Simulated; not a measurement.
# Cl2O8As2Rh4, PBE: a self-consistent calculation at fixed positions

Program: an electronic-structure code (development build), plane waves with its own PAW datasets. The cell is a known structure type with other elements put in, at an estimated volume. It was generated, and needn't be a real material.

## Input

Lengths are in Å, energies in eV and positions fractional. Keys for the starting density, mixing and convergence are left out.

```yaml
crystal:
  lattice:
    - [6.993078, 0.0, 0.0]
    - [0.0, 6.701361, 0.0]
    - [-0.097984, 0.0, 5.012106]
  atoms:
    - { symbol: Cl, position: [0.2414, 0.25, 0.8378] }
    - { symbol: Cl, position: [0.7586, 0.75, 0.1622] }
    - { symbol: O, position: [0.4494, 0.75, 0.6683] }
    - { symbol: O, position: [0.5506, 0.25, 0.3317] }
    - { symbol: As, position: [0.2373, 0.75, 0.5088] }
    - { symbol: As, position: [0.7627, 0.25, 0.4912] }
    - { symbol: O, position: [0.0641, 0.75, 0.7567] }
    - { symbol: O, position: [0.9359, 0.25, 0.2433] }
    - { symbol: O, position: [0.1987, 0.5448, 0.3086] }
    - { symbol: O, position: [0.8013, 0.0448, 0.6914] }
    - { symbol: O, position: [0.8013, 0.4552, 0.6914] }
    - { symbol: O, position: [0.1987, 0.9552, 0.3086] }
    - { symbol: Rh, position: [0.0, 0.0, 0.0] }
    - { symbol: Rh, position: [0.0, 0.5, 0.0] }
    - { symbol: Rh, position: [0.2736, 0.25, 0.3535] }
    - { symbol: Rh, position: [0.7264, 0.75, 0.6465] }
kpoints:
  mp_grid: { grid: [3, 3, 4], shift: [0.5, 0.5, 0.0] }
magnetization:
  spin_polarized: false
scf:
  occupations: { method: fermi_dirac }
  lower_state_search: "off"
hamiltonian:
  pseudopotentials: { kind: paw }
  xc: pbe
basis:
  ecutwfc: 420
```

## Result

- Free energy: -42011.0421 eV per cell, -2625.6901 eV per atom (its zero depends on the PAW datasets)
- Energy extrapolated to zero smearing: -42010.8798 eV per cell
- Valence electrons: 160
- k-points at the start of the run: 14
- Spin: not polarised

Electrons near each atom are the smooth valence density's integral over a sphere (radii in Å: Cl 1.28, O 0.95, As 1.40, Rh 1.40). The spheres may overlap, only waves up to 11 Å⁻¹ are summed, and the values aren't ionic charges.

| Atom | Electrons |
|---|---|
| Cl 1 | 6.26 |
| Cl 2 | 6.26 |
| O 3 | 5.79 |
| O 4 | 5.79 |
| As 5 | 16.44 |
| As 6 | 16.44 |
| O 7 | 5.74 |
| O 8 | 5.74 |
| O 9 | 5.78 |
| O 10 | 5.78 |
| O 11 | 5.78 |
| O 12 | 5.78 |
| Rh 13 | 16.26 |
| Rh 14 | 16.26 |
| Rh 15 | 16.35 |
| Rh 16 | 16.35 |

Long-wave Fourier components of the smooth valence density, as its integral over the cell times exp(-iG·r), in electrons:

| h k l | d, Å | Re | Im |
|---|---|---|---|
| 1 0 0 | 6.992 | 35.7 | 0.00 |
| 0 0 1 | 5.012 | -20.6 | 0.00 |
| 1 1 0 | 4.838 | -0.40 | 0.00 |
| 1 -1 0 | 4.838 | 0.40 | 0.00 |
| 1 0 -1 | 4.112 | 51.8 | 0.00 |
| 1 0 1 | 4.036 | 7.09 | 0.00 |
| 0 1 1 | 4.014 | -27.4 | 0.00 |
| 0 1 -1 | 4.014 | 27.4 | 0.00 |
| 1 1 -1 | 3.505 | -18.4 | 0.00 |
| 1 -1 -1 | 3.505 | 18.4 | 0.00 |
| 2 0 0 | 3.496 | -29.2 | 0.00 |
| 1 1 1 | 3.458 | -10.5 | 0.00 |
| 1 -1 1 | 3.458 | 10.5 | 0.00 |
| 0 2 0 | 3.351 | -31.7 | 0.00 |

This state isn't known to be the ground state.
